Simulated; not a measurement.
# Li4Si2Zr, HSE06: a self-consistent calculation at fixed positions

Program: an electronic-structure code (development build), plane waves with its own PAW datasets. The cell is a known structure type with other elements put in, then strained and with its atoms displaced. It was generated, and needn't be a real material.

## Input

Lengths are in Å, energies in eV and positions fractional. Keys for the starting density, mixing and convergence are left out.

```yaml
crystal:
  lattice:
    - [4.698152, -0.026376, -0.003514]
    - [-2.371918, 4.094432, -0.010582]
    - [-2.361201, 1.355312, 6.03853]
  atoms:
    - { symbol: Li, position: [0.771779, 0.18288, 0.345853] }
    - { symbol: Li, position: [0.171091, 0.755681, 0.652827] }
    - { symbol: Li, position: [0.973028, 0.08212, 0.774118] }
    - { symbol: Li, position: [0.110401, 0.934599, 0.195735] }
    - { symbol: Si, position: [0.614312, 0.364433, 0.931038] }
    - { symbol: Si, position: [0.331922, 0.609296, 0.066129] }
    - { symbol: Zr, position: [0.485318, 0.5477, 0.477618] }
kpoints:
  mp_grid: { grid: [3, 3, 2], shift: [0, 0, 0] }
magnetization:
  spin_polarized: false
scf:
  occupations: { method: fermi_dirac }
hamiltonian:
  pseudopotentials: { kind: paw }
  xc: hse06
basis:
  ecutwfc: 420
```

## Result

The hybrid ran on the mesh above. Its free energy and density were then corrected to a 5×5×3 mesh, by adding the change that a PBE run showed between the two meshes.

- Free energy: -6275.5306 eV per cell, -896.5044 eV per atom (its zero depends on the PAW datasets)
- Valence electrons: 32
- k-points at the start of the run: 10
- Spin: not polarised

Electrons near each atom are the smooth valence density's integral over a sphere (radii in Å: Li 1.40, Si 1.40, Zr 1.40). The spheres may overlap, only waves up to 11 Å⁻¹ are summed, and the values aren't ionic charges.

| Atom | Electrons |
|---|---|
| Li 1 | 2.96 |
| Li 2 | 2.90 |
| Li 3 | 2.79 |
| Li 4 | 2.80 |
| Si 5 | 3.10 |
| Si 6 | 3.23 |
| Zr 7 | 10.01 |

Long-wave Fourier components of the smooth valence density, as its integral over the cell times exp(-iG·r), in electrons:

| h k l | d, Å | Re | Im |
|---|---|---|---|
| 0 0 1 | 6.041 | -6.09 | -1.24 |
| 1 -1 -1 | 3.990 | -5.35 | -3.24 |
| 0 1 0 | 3.986 | -5.30 | 2.03 |
| 1 0 0 | 3.951 | -4.91 | -1.96 |
| 1 -1 0 | 3.731 | 5.42 | 2.27 |
| 0 1 1 | 3.713 | 4.74 | -1.87 |
| 1 0 -1 | 3.705 | 4.80 | -2.12 |
| 0 1 -1 | 3.041 | 4.87 | -2.08 |
| 1 -1 -2 | 3.034 | 6.33 | 0.71 |
| 0 0 2 | 3.020 | 2.20 | 0.97 |
| 1 0 1 | 3.014 | 5.20 | 1.52 |
| 1 -1 1 | 2.715 | -2.84 | -2.33 |
| 1 0 -2 | 2.707 | -3.99 | 2.39 |
| 0 1 2 | 2.702 | -4.15 | 0.36 |

This state isn't known to be the ground state.
